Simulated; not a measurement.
# LaO6N3, PBE: a self-consistent calculation at fixed positions

Program: an electronic-structure code (development build), plane waves with its own PAW datasets. The cell matches entry 2203238 of the Crystallography Open Database, at 1.044 times its volume per atom.

## Input

Lengths are in Å, energies in eV and positions fractional. Keys for the starting density, mixing and convergence are left out.

```yaml
crystal:
  lattice:
    - [5.388943, 3.111307, 1.385086]
    - [-5.388943, 3.111307, 1.385086]
    - [0.0, -6.222614, 1.385086]
  atoms:
    - { symbol: La, position: [0.2723, 0.2723, 0.2723] }
    - { symbol: O, position: [0.5591, 0.15312, 0.15308] }
    - { symbol: O, position: [0.15308, 0.5591, 0.15312] }
    - { symbol: O, position: [0.15312, 0.15308, 0.5591] }
    - { symbol: O, position: [0.6049, 0.86067, 0.86063] }
    - { symbol: O, position: [0.86063, 0.6049, 0.86067] }
    - { symbol: O, position: [0.86067, 0.86063, 0.6049] }
    - { symbol: "N", position: [0.4255, 0.88584, 0.88586] }
    - { symbol: "N", position: [0.88586, 0.4255, 0.88584] }
    - { symbol: "N", position: [0.88584, 0.88586, 0.4255] }
kpoints:
  mp_grid: { grid: [5, 5, 5], shift: [0.5, 0.5, 0.5] }
magnetization:
  spin_polarized: false
scf:
  occupations: { method: fermi_dirac }
  lower_state_search: "off"
hamiltonian:
  pseudopotentials: { kind: paw }
  xc: pbe
basis:
  ecutwfc: 420
```

## Result

- Free energy: -10800.9169 eV per cell, -1080.0917 eV per atom (its zero depends on the PAW datasets)
- Energy extrapolated to zero smearing: -10800.9167 eV per cell
- Valence electrons: 62
- k-points at the start of the run: 23
- Spin: not polarised

Electrons near each atom are the smooth valence density's integral over a sphere (radii in Å: La 1.40, O 0.95, N 1.02). The spheres may overlap, only waves up to 11 Å⁻¹ are summed, and the values aren't ionic charges.

| Atom | Electrons |
|---|---|
| La 1 | 8.08 |
| O 2 | 5.96 |
| O 3 | 5.96 |
| O 4 | 5.96 |
| O 5 | 5.92 |
| O 6 | 5.92 |
| O 7 | 5.92 |
| N 8 | 5.89 |
| N 9 | 5.89 |
| N 10 | 5.89 |

Long-wave Fourier components of the smooth valence density, as its integral over the cell times exp(-iG·r), in electrons:

| h k l | d, Å | Re | Im |
|---|---|---|---|
| 0 1 -1 | 5.389 | 4.96 | 0.00 |
| 1 0 -1 | 5.389 | 4.96 | 0.00 |
| 1 -1 0 | 5.389 | 4.96 | 0.00 |
| 0 0 1 | 3.796 | 4.82 | 2.07 |
| 0 1 0 | 3.796 | 4.82 | 2.07 |
| 1 0 0 | 3.796 | 4.82 | 2.07 |
| 1 1 -2 | 3.111 | -9.73 | 2.99 |
| 1 -2 1 | 3.111 | -9.73 | 2.99 |
| 2 -1 -1 | 3.111 | -9.73 | -2.99 |
| 1 1 -1 | 3.103 | -19.7 | 0.17 |
| 1 -1 1 | 3.103 | -19.7 | 0.17 |
| 1 -1 -1 | 3.103 | -19.7 | -0.17 |
| 0 2 -2 | 2.695 | 14.3 | -0.01 |
| 2 0 -2 | 2.695 | 14.3 | 0.01 |

This state isn't known to be the ground state.
